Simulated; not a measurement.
# Hf4Cd2As4, r2SCAN: a self-consistent calculation at fixed positions

Program: an electronic-structure code (development build), plane waves with its own PAW datasets. The cell is a known structure type with other elements put in, at an estimated volume, with no exact symmetry. It was generated, and needn't be a real material.

## Input

Lengths are in Å, energies in eV and positions fractional. Keys for the starting density, mixing and convergence are left out.

```yaml
crystal:
  lattice:
    - [4.2580504, -0.00033304, -0.00047113]
    - [2.12965676, -8.06481425, -0.00106308]
    - [0.0008265, -0.00076558, -7.46764056]
  atoms:
    - { symbol: Hf, position: [0.293617, 0.402899, 0.393578] }
    - { symbol: Hf, position: [0.718596, 0.593296, 0.896891] }
    - { symbol: Hf, position: [0.444778, 0.075375, 0.726846] }
    - { symbol: Hf, position: [0.527481, 0.932971, 0.233219] }
    - { symbol: Cd, position: [0.099128, 0.808246, 0.581624] }
    - { symbol: Cd, position: [0.914589, 0.19105, 0.079802] }
    - { symbol: As, position: [0.057575, 0.881077, 0.939053] }
    - { symbol: As, position: [0.94886, 0.119025, 0.432232] }
    - { symbol: As, position: [0.335006, 0.336597, 0.002517] }
    - { symbol: As, position: [0.660751, 0.650262, 0.508412] }
kpoints:
  mp_grid: { grid: [5, 3, 3], shift: [0.0, 0.5, 0.5] }
magnetization:
  spin_polarized: false
scf:
  occupations: { method: fermi_dirac }
  lower_state_search: "off"
hamiltonian:
  pseudopotentials: { kind: paw }
  xc: r2scan
basis:
  ecutwfc: 500
```

## Result

- Free energy: -98924.8990 eV per cell, -9892.4899 eV per atom (its zero depends on the PAW datasets)
- Energy extrapolated to zero smearing: -98924.7590 eV per cell
- Valence electrons: 204
- k-points at the start of the run: 23
- Spin: not polarised

Electrons near each atom are the smooth valence density's integral over a sphere (radii in Å: Hf 1.40, Cd 1.40, As 1.40). The spheres may overlap, only waves up to 11 Å⁻¹ are summed, and the values aren't ionic charges.

| Atom | Electrons |
|---|---|
| Hf 1 | 23.57 |
| Hf 2 | 23.56 |
| Hf 3 | 23.64 |
| Hf 4 | 23.65 |
| Cd 5 | 18.91 |
| Cd 6 | 18.97 |
| As 7 | 14.05 |
| As 8 | 14.08 |
| As 9 | 14.21 |
| As 10 | 14.17 |

Long-wave Fourier components of the smooth valence density, as its integral over the cell times exp(-iG·r), in electrons:

| h k l | d, Å | Re | Im |
|---|---|---|---|
| 0 1 0 | 8.065 | 22.2 | -2.25 |
| 0 0 1 | 7.468 | -0.31 | -0.36 |
| 0 1 1 | 5.480 | -19.7 | -12.5 |
| 0 1 -1 | 5.479 | 19.6 | -10.2 |
| 1 1 0 | 4.117 | -17.0 | -4.14 |
| 1 0 0 | 4.117 | -12.3 | -4.88 |
| 0 2 0 | 4.032 | 9.15 | -1.84 |
| 0 0 2 | 3.734 | 26.5 | 17.0 |
| 1 1 1 | 3.606 | 2.17 | -16.8 |
| 1 0 1 | 3.606 | -0.04 | 20.0 |
| 1 1 -1 | 3.605 | -4.88 | -15.2 |
| 1 0 -1 | 3.605 | 5.43 | 18.0 |
| 0 2 1 | 3.548 | 32.2 | -2.40 |
| 0 2 -1 | 3.548 | -34.5 | 0.57 |

This state isn't known to be the ground state.
